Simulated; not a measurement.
# Se4W2, r2SCAN: a self-consistent calculation at fixed positions

Program: an electronic-structure code (development build), plane waves with its own PAW datasets. The cell is a known structure type with other elements put in, at an estimated volume. It was generated, and needn't be a real material.

## Input

Lengths are in Å, energies in eV and positions fractional. Keys for the starting density, mixing and convergence are left out.

```yaml
crystal:
  lattice:
    - [3.53053992, 0.0, 0.0]
    - [1.76526945, -6.2245995, 0.0]
    - [0.0, 0.0, -5.54775262]
  atoms:
    - { symbol: Se, position: [0.4299, 0.1402, 0.8833] }
    - { symbol: Se, position: [0.5701, 0.8598, 0.3833] }
    - { symbol: Se, position: [0.298, 0.404, 0.1997] }
    - { symbol: Se, position: [0.702, 0.596, 0.6997] }
    - { symbol: W, position: [0.09314, 0.81372, 0.0] }
    - { symbol: W, position: [0.90686, 0.18628, 0.5] }
kpoints:
  mp_grid: { grid: [5, 3, 3], shift: [0.5, 0.0, 0.0] }
magnetization:
  spin_polarized: false
scf:
  occupations: { method: gaussian, width: 0.0378 }
  lower_state_search: "off"
hamiltonian:
  pseudopotentials: { kind: paw }
  xc: r2scan
basis:
  ecutwfc: 500
```

## Result

- Free energy: -42703.8126 eV per cell, -7117.3021 eV per atom (its zero depends on the PAW datasets)
- Energy extrapolated to zero smearing: -42703.8098 eV per cell
- Valence electrons: 92
- k-points at the start of the run: 16
- Spin: not polarised

Electrons near each atom are the smooth valence density's integral over a sphere (radii in Å: Se 1.40, W 1.40). The spheres may overlap, only waves up to 11 Å⁻¹ are summed, and the values aren't ionic charges.

| Atom | Electrons |
|---|---|
| Se 1 | 15.16 |
| Se 2 | 15.16 |
| Se 3 | 15.07 |
| Se 4 | 15.07 |
| W 5 | 12.05 |
| W 6 | 12.05 |

Long-wave Fourier components of the smooth valence density, as its integral over the cell times exp(-iG·r), in electrons:

| h k l | d, Å | Re | Im |
|---|---|---|---|
| 0 1 0 | 6.225 | 3.80 | 0.00 |
| 0 1 1 | 4.142 | -0.64 | -1.29 |
| 0 1 -1 | 4.142 | 0.64 | -1.29 |
| 1 0 0 | 3.397 | -14.2 | 0.00 |
| 1 1 0 | 3.397 | -14.2 | 0.00 |
| 0 2 0 | 3.112 | -6.86 | 0.00 |
| 1 0 1 | 2.897 | -13.1 | -20.6 |
| 1 0 -1 | 2.897 | 13.1 | -20.6 |
| 1 1 1 | 2.897 | 13.1 | 20.6 |
| 1 1 -1 | 2.897 | -13.1 | 20.6 |
| 0 0 2 | 2.774 | -1.34 | 8.26 |
| 0 2 1 | 2.714 | 31.4 | 0.31 |
| 0 2 -1 | 2.714 | -31.4 | 0.31 |
| 1 -1 0 | 2.689 | 8.50 | 0.00 |

This state isn't known to be the ground state.
